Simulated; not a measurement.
# O6Ba2MoCo, PBE: a self-consistent calculation at fixed positions

Program: an electronic-structure code (development build), plane waves with its own PAW datasets. The cell is strained, with displaced atoms. It was generated, and needn't be a real material.

## Input

Lengths are in Å, energies in eV and positions fractional. Keys for the starting density, mixing and convergence are left out.

```yaml
crystal:
  lattice:
    - [-0.044559, 4.020776, 4.117891]
    - [4.060575, -0.028001, 4.101333]
    - [4.054844, 3.998488, -0.022271]
  atoms:
    - { symbol: O, position: [0.732276, 0.275949, 0.255562] }
    - { symbol: O, position: [0.253488, 0.737306, 0.269382] }
    - { symbol: O, position: [0.262973, 0.735118, 0.742853] }
    - { symbol: O, position: [0.730724, 0.261798, 0.74231] }
    - { symbol: O, position: [0.265221, 0.258888, 0.73668] }
    - { symbol: O, position: [0.749795, 0.730577, 0.255379] }
    - { symbol: Ba, position: [0.246017, 0.245037, 0.260432] }
    - { symbol: Ba, position: [0.754598, 0.743287, 0.748681] }
    - { symbol: Mo, position: [0.495054, 0.499251, 0.500253] }
    - { symbol: Co, position: [0.997428, 0.996227, 0.007858] }
kpoints:
  mp_grid: { grid: [4, 4, 4], shift: [0.5, 0.0, 0.0] }
magnetization:
  spin_polarized: false
scf:
  occupations: { method: fermi_dirac }
  lower_state_search: "off"
hamiltonian:
  pseudopotentials: { kind: paw }
  xc: pbe
basis:
  ecutwfc: 420
```

## Result

- Free energy: -25392.3080 eV per cell, -2539.2308 eV per atom (its zero depends on the PAW datasets)
- Energy extrapolated to zero smearing: -25392.2415 eV per cell
- Valence electrons: 87
- k-points at the start of the run: 32
- Spin: not polarised

Electrons near each atom are the smooth valence density's integral over a sphere (radii in Å: O 0.95, Ba 1.40, Mo 1.40, Co 1.39). The spheres may overlap, only waves up to 11 Å⁻¹ are summed, and the values aren't ionic charges.

| Atom | Electrons |
|---|---|
| O 1 | 5.69 |
| O 2 | 5.70 |
| O 3 | 5.67 |
| O 4 | 5.68 |
| O 5 | 5.68 |
| O 6 | 5.66 |
| Ba 7 | 7.40 |
| Ba 8 | 7.40 |
| Mo 9 | 13.64 |
| Co 10 | 16.43 |

Long-wave Fourier components of the smooth valence density, as its integral over the cell times exp(-iG·r), in electrons:

| h k l | d, Å | Re | Im |
|---|---|---|---|
| 1 0 0 | 4.737 | 2.25 | -0.10 |
| 0 1 0 | 4.712 | 1.01 | 0.32 |
| 0 0 1 | 4.702 | 1.81 | -0.67 |
| 1 1 1 | 4.668 | 1.99 | -0.47 |
| 1 1 0 | 4.121 | 23.4 | 1.02 |
| 0 1 1 | 4.080 | 23.5 | 0.14 |
| 1 0 1 | 4.023 | 23.5 | -0.02 |
| 1 0 -1 | 2.913 | 17.3 | 2.53 |
| 1 2 1 | 2.885 | 17.3 | 0.94 |
| 1 -1 0 | 2.883 | 17.3 | -1.69 |
| 0 1 -1 | 2.881 | 17.1 | 0.60 |
| 2 1 1 | 2.877 | 17.1 | 0.33 |
| 1 1 2 | 2.847 | 16.9 | -0.05 |
| 2 1 0 | 2.485 | 5.42 | 0.07 |

This state isn't known to be the ground state.
